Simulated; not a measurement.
# N8Mo8, a composed functional: a self-consistent calculation at fixed positions

Program: an electronic-structure code (development build), plane waves with its own PAW datasets. The cell is strained, with displaced atoms. It was generated, and needn't be a real material.

## Input

Lengths are in Å, energies in eV and positions fractional. Keys for the starting density, mixing and convergence are left out.

```yaml
crystal:
  lattice:
    - [5.540555, 0.011868, -0.160772]
    - [2.78055, 4.97168, -0.088702]
    - [-0.157472, -0.009406, 5.455049]
  atoms:
    - { symbol: "N", position: [0.648496, 0.666441, 0.851533] }
    - { symbol: "N", position: [0.357238, 0.337468, 0.387163] }
    - { symbol: Mo, position: [0.99518, 0.00694, 0.55469] }
    - { symbol: Mo, position: [0.010923, 0.99082, 0.041517] }
    - { symbol: Mo, position: [0.002405, 0.480622, 0.544058] }
    - { symbol: Mo, position: [0.544053, 0.449468, 0.045995] }
    - { symbol: Mo, position: [0.526671, 0.034126, 0.540283] }
    - { symbol: Mo, position: [0.055554, 0.502026, 0.07406] }
    - { symbol: Mo, position: [0.545131, 0.489753, 0.532227] }
    - { symbol: Mo, position: [0.511459, 0.982752, 0.06366] }
    - { symbol: "N", position: [0.331085, 0.846115, 0.325723] }
    - { symbol: "N", position: [0.177918, 0.134386, 0.814431] }
    - { symbol: "N", position: [0.836741, 0.345557, 0.330787] }
    - { symbol: "N", position: [0.698994, 0.156792, 0.799699] }
    - { symbol: "N", position: [0.862376, 0.822582, 0.339673] }
    - { symbol: "N", position: [0.151059, 0.683198, 0.804356] }
kpoints:
  mp_grid: { grid: [4, 4, 4], shift: [0.0, 0.0, 0.5] }
magnetization:
  spin_polarized: false
scf:
  occupations: { method: fermi_dirac, width: 0.0127 }
  lower_state_search: "off"
hamiltonian:
  pseudopotentials: { kind: paw }
  xc: { exchange: r2scan, correlation: pbesol }
basis:
  ecutwfc: 500
```

## Result

- Free energy: -42886.5502 eV per cell, -2680.4094 eV per atom (its zero depends on the PAW datasets)
- Energy extrapolated to zero smearing: -42886.5487 eV per cell
- Valence electrons: 152
- k-points at the start of the run: 32
- Spin: not polarised

Electrons near each atom are the smooth valence density's integral over a sphere (radii in Å: N 1.02, Mo 1.40). The spheres may overlap, only waves up to 11 Å⁻¹ are summed, and the values aren't ionic charges.

| Atom | Electrons |
|---|---|
| N 1 | 5.19 |
| N 2 | 5.72 |
| Mo 3 | 14.01 |
| Mo 4 | 13.68 |
| Mo 5 | 13.93 |
| Mo 6 | 13.57 |
| Mo 7 | 14.16 |
| Mo 8 | 13.24 |
| Mo 9 | 14.18 |
| Mo 10 | 13.43 |
| N 11 | 5.17 |
| N 12 | 5.22 |
| N 13 | 5.57 |
| N 14 | 5.45 |
| N 15 | 5.36 |
| N 16 | 5.21 |

Long-wave Fourier components of the smooth valence density, as the integral over the cell of the density times exp(-iG·r), in electrons:

| h k l | d, Å | Re | Im |
|---|---|---|---|
| 0 0 1 | 5.448 | -3.91 | -2.07 |
| 0 1 0 | 4.966 | 1.31 | -5.33 |
| 1 1 0 | 4.842 | 3.30 | 3.57 |
| 1 0 0 | 4.825 | 1.07 | 4.34 |
| 1 1 -1 | 3.717 | 0.72 | -3.71 |
| 1 0 -1 | 3.703 | 0.63 | -4.99 |
| 0 1 -1 | 3.676 | 0.40 | 1.66 |
| 0 1 1 | 3.664 | 3.15 | 7.43 |
| 1 1 1 | 3.529 | 1.87 | 3.22 |
| 1 0 1 | 3.528 | -1.38 | -1.87 |
| 1 2 0 | 2.846 | 1.30 | -0.47 |
| 1 -1 0 | 2.836 | -1.31 | -4.64 |
| 2 1 0 | 2.767 | 1.83 | 6.32 |
| 0 0 2 | 2.724 | 32.5 | -11.6 |

This state isn't known to be the ground state.
